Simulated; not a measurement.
# Cd, PBE: a self-consistent calculation at fixed positions

Program: an electronic-structure code (development build), plane waves with its own PAW datasets. The system is an isolated atom, molecule or cluster in a periodic box.

## Input

Lengths are in Å, energies in eV and positions fractional. Keys for the starting density, mixing and convergence are left out.

```yaml
crystal:
  lattice:
    - [8.247385, 0.0, 0.0]
    - [0.0, 7.83063, 0.0]
    - [0.0, 0.0, 6.682417]
  atoms:
    - { symbol: Cd, position: [0.036429, 0.340222, 0.019111] }
kpoints:
  mp_grid: { grid: [1, 1, 1], shift: [0.0, 0.0, 0.0] }
magnetization:
  spin_polarized: false
scf:
  occupations: { method: fermi_dirac }
  lower_state_search: "off"
hamiltonian:
  pseudopotentials: { kind: paw }
  xc: pbe
basis:
  ecutwfc: 420
```

## Result

- Free energy: -8253.7937 eV per cell, -8253.7937 eV per atom (its zero depends on the PAW datasets)
- Energy extrapolated to zero smearing: -8253.7937 eV per cell
- Valence electrons: 20
- k-points at the start of the run: 1
- Spin: not polarised

Electrons near each atom are the smooth valence density's integral over a sphere (radii in Å: Cd 1.40). The spheres may overlap, only waves up to 11 Å⁻¹ are summed, and the values aren't ionic charges.

| Atom | Electrons |
|---|---|
| Cd 1 | 18.59 |

Long-wave Fourier components of the smooth valence density, as its integral over the cell times exp(-iG·r), in electrons:

| h k l | d, Å | Re | Im |
|---|---|---|---|
| 1 0 0 | 8.247 | 18.3 | -4.26 |
| 0 1 0 | 7.831 | -10.0 | -15.7 |
| 0 0 1 | 6.682 | 18.1 | -2.18 |
| 1 1 0 | 5.679 | -12.6 | -12.3 |
| 1 -1 0 | 5.679 | -5.84 | 16.6 |
| 1 0 1 | 5.192 | 16.2 | -5.88 |
| 1 0 -1 | 5.192 | 17.1 | -1.87 |
| 0 1 1 | 5.083 | -10.8 | -13.2 |
| 0 1 -1 | 5.083 | -7.39 | -15.4 |
| 1 1 1 | 4.327 | -12.9 | -9.89 |
| 1 1 -1 | 4.327 | -10.2 | -12.7 |
| 1 -1 1 | 4.327 | -3.51 | 15.9 |
| 1 -1 -1 | 4.327 | -7.18 | 14.6 |
| 2 0 0 | 4.124 | 14.3 | -7.05 |

This state isn't known to be the ground state.
